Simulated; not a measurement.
# MnBa2TeO6, PBE: a self-consistent calculation at fixed positions

Program: an electronic-structure code (development build), plane waves with its own PAW datasets. The cell is strained, with displaced atoms. It was generated, and needn't be a real material.

## Input

Lengths are in Å, energies in eV and positions fractional. Keys for the starting density, mixing and convergence are left out.

```yaml
crystal:
  lattice:
    - [3.078838, 1.679354, 4.843996]
    - [-2.949579, 1.575864, 4.801416]
    - [-0.024995, -3.423926, 4.882369]
  atoms:
    - { symbol: Mn, position: [0.988868, 0.003205, 0.00341] }
    - { symbol: Ba, position: [0.266663, 0.262762, 0.229251] }
    - { symbol: Ba, position: [0.748038, 0.754784, 0.765099] }
    - { symbol: Te, position: [0.481687, 0.491763, 0.476368] }
    - { symbol: O, position: [0.745157, 0.739979, 0.258222] }
    - { symbol: O, position: [0.262989, 0.713801, 0.737322] }
    - { symbol: O, position: [0.722345, 0.266422, 0.748858] }
    - { symbol: O, position: [0.734975, 0.285955, 0.244265] }
    - { symbol: O, position: [0.291662, 0.239339, 0.737071] }
    - { symbol: O, position: [0.308185, 0.710173, 0.248019] }
kpoints:
  mp_grid: { grid: [4, 4, 4], shift: [0.0, 0.0, 0.5] }
magnetization:
  spin_polarized: false
scf:
  occupations: { method: fermi_dirac }
  lower_state_search: "off"
hamiltonian:
  pseudopotentials: { kind: paw }
  xc: pbe
basis:
  ecutwfc: 420
```

## Result

- Free energy: -26182.5993 eV per cell, -2618.2599 eV per atom (its zero depends on the PAW datasets)
- Energy extrapolated to zero smearing: -26182.4055 eV per cell
- Valence electrons: 87
- k-points at the start of the run: 32
- Spin: not polarised

Electrons near each atom are the smooth valence density's integral over a sphere (radii in Å: Mn 1.40, Ba 1.40, Te 1.40, O 0.95). The spheres may overlap, only waves up to 11 Å⁻¹ are summed, and the values aren't ionic charges.

| Atom | Electrons |
|---|---|
| Mn 1 | 14.10 |
| Ba 2 | 7.37 |
| Ba 3 | 7.38 |
| Te 4 | 15.62 |
| O 5 | 5.62 |
| O 6 | 5.62 |
| O 7 | 5.58 |
| O 8 | 5.74 |
| O 9 | 5.78 |
| O 10 | 5.91 |

Long-wave Fourier components of the smooth valence density, as the integral over the cell of the density times exp(-iG·r), in electrons:

| h k l | d, Å | Re | Im |
|---|---|---|---|
| 1 0 0 | 4.943 | -5.88 | 0.06 |
| 1 1 1 | 4.841 | -3.01 | -3.30 |
| 0 0 1 | 4.804 | 0.97 | -1.98 |
| 0 1 0 | 4.772 | -4.29 | -1.00 |
| 0 1 1 | 4.256 | 22.9 | 3.32 |
| 1 0 1 | 4.220 | 23.0 | 4.40 |
| 1 1 0 | 4.100 | 22.9 | 3.94 |
| 1 -1 0 | 3.013 | 18.5 | 1.32 |
| 2 1 1 | 2.988 | 17.2 | 6.88 |
| 1 0 -1 | 2.983 | 17.0 | 0.92 |
| 1 1 2 | 2.982 | 16.3 | 2.44 |
| 1 2 1 | 2.923 | 16.8 | 2.15 |
| 0 1 -1 | 2.895 | 16.4 | -2.82 |
| 1 -1 -1 | 2.586 | -0.42 | 2.47 |

This state isn't known to be the ground state. Spin polarisation was switched off, and a magnetic state may lie much lower.
